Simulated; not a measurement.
# ZnAl15P16, r2SCAN: a self-consistent calculation at fixed positions

Program: an electronic-structure code (development build), plane waves with its own PAW datasets. The cell is a crystal's, with a point defect. It was generated, and needn't be a real material.

## Input

Lengths are in Å, energies in eV and positions fractional. Keys for the starting density, mixing and convergence are left out.

```yaml
crystal:
  lattice:
    - [-5.50781436, 5.50781436, 5.50781436]
    - [5.50781436, -5.50781436, 5.50781436]
    - [5.50781436, 5.50781436, -5.50781436]
  atoms:
    - { symbol: Zn, position: [0.0, 0.0, 0.0] }
    - { symbol: Al, position: [0.0, 0.25, 0.75] }
    - { symbol: Al, position: [0.0, 0.5, 0.5] }
    - { symbol: Al, position: [0.0, 0.75, 0.25] }
    - { symbol: Al, position: [0.25, 0.0, 0.75] }
    - { symbol: Al, position: [0.25, 0.25, 0.5] }
    - { symbol: Al, position: [0.25, 0.5, 0.25] }
    - { symbol: Al, position: [0.25, 0.75, 0.0] }
    - { symbol: Al, position: [0.5, 0.0, 0.5] }
    - { symbol: Al, position: [0.5, 0.25, 0.25] }
    - { symbol: Al, position: [0.5, 0.5, 0.0] }
    - { symbol: Al, position: [0.5, 0.75, 0.75] }
    - { symbol: Al, position: [0.75, 0.0, 0.25] }
    - { symbol: Al, position: [0.75, 0.25, 0.0] }
    - { symbol: Al, position: [0.75, 0.5, 0.75] }
    - { symbol: Al, position: [0.75, 0.75, 0.5] }
    - { symbol: P, position: [0.25, 0.25, 0.25], spin: 0.25 }
    - { symbol: P, position: [0.25, 0.5, 0.0] }
    - { symbol: P, position: [0.25, 0.75, 0.75] }
    - { symbol: P, position: [0.25, 0.0, 0.5] }
    - { symbol: P, position: [0.5, 0.25, 0.0] }
    - { symbol: P, position: [0.5, 0.5, 0.75] }
    - { symbol: P, position: [0.5, 0.75, 0.5] }
    - { symbol: P, position: [0.5, 0.0, 0.25] }
    - { symbol: P, position: [0.75, 0.25, 0.75] }
    - { symbol: P, position: [0.75, 0.5, 0.5] }
    - { symbol: P, position: [0.75, 0.75, 0.25] }
    - { symbol: P, position: [0.75, 0.0, 0.0], spin: 0.25 }
    - { symbol: P, position: [0.0, 0.25, 0.5] }
    - { symbol: P, position: [0.0, 0.5, 0.25] }
    - { symbol: P, position: [0.0, 0.75, 0.0], spin: 0.25 }
    - { symbol: P, position: [0.0, 0.0, 0.75], spin: 0.25 }
kpoints:
  mp_grid: { grid: [3, 3, 3], shift: [0.0, 0.0, 0.0] }
magnetization:
  spin_polarized: true
scf:
  occupations: { method: fermi_dirac }
hamiltonian:
  pseudopotentials: { kind: paw }
  xc: r2scan
basis:
  ecutwfc: 500
```

## Result

- Free energy: -23600.5486 eV per cell, -737.5171 eV per atom (its zero depends on the PAW datasets)
- Energy extrapolated to zero smearing: -23600.4756 eV per cell
- Valence electrons: 137
- k-points at the start of the run: 4
- Spin: collinear, with every site's spin moment under 0.01 μB

Electrons near each atom are the smooth valence density's integral over a sphere (radii in Å: Zn 1.40, Al 1.40, P 1.39). The spheres may overlap, only waves up to 11 Å⁻¹ are summed, and the values aren't ionic charges.

| Atom | Electrons |
|---|---|
| Zn 1 | 11.45 |
| Al 2 | 2.25 |
| Al 3 | 2.25 |
| Al 4 | 2.25 |
| Al 5 | 2.25 |
| Al 6 | 2.25 |
| Al 7 | 2.25 |
| Al 8 | 2.25 |
| Al 9 | 2.25 |
| Al 10 | 2.25 |
| Al 11 | 2.25 |
| Al 12 | 2.25 |
| Al 13 | 2.25 |
| Al 14 | 2.25 |
| Al 15 | 2.25 |
| Al 16 | 2.25 |
| P 17 | 4.70 |
| P 18 | 4.75 |
| P 19 | 4.75 |
| P 20 | 4.75 |
| P 21 | 4.75 |
| P 22 | 4.75 |
| P 23 | 4.75 |
| P 24 | 4.75 |
| P 25 | 4.75 |
| P 26 | 4.75 |
| P 27 | 4.75 |
| P 28 | 4.70 |
| P 29 | 4.75 |
| P 30 | 4.75 |
| P 31 | 4.70 |
| P 32 | 4.70 |

Long-wave Fourier components of the smooth valence density, as its integral over the cell times exp(-iG·r), in electrons:

| h k l | d, Å | Re | Im |
|---|---|---|---|
| 0 0 1 | 7.789 | 8.96 | 0.00 |
| 0 1 0 | 7.789 | 8.96 | 0.00 |
| 0 1 -1 | 7.789 | 8.96 | 0.00 |
| 1 0 0 | 7.789 | 8.96 | 0.00 |
| 1 0 -1 | 7.789 | 8.96 | 0.00 |
| 1 -1 0 | 7.789 | 8.96 | 0.00 |
| 1 -1 -1 | 5.508 | 8.79 | 0.00 |
| 1 1 -1 | 5.508 | 8.79 | 0.00 |
| 1 -1 1 | 5.508 | 8.79 | 0.00 |
| 1 1 -2 | 4.497 | 8.64 | 0.03 |
| 2 0 -1 | 4.497 | 8.64 | -0.03 |
| 2 -1 0 | 4.497 | 8.64 | -0.03 |
| 2 -1 -1 | 4.497 | 8.64 | -0.03 |
| 0 1 1 | 4.497 | 8.64 | 0.03 |

This state isn't known to be the ground state.
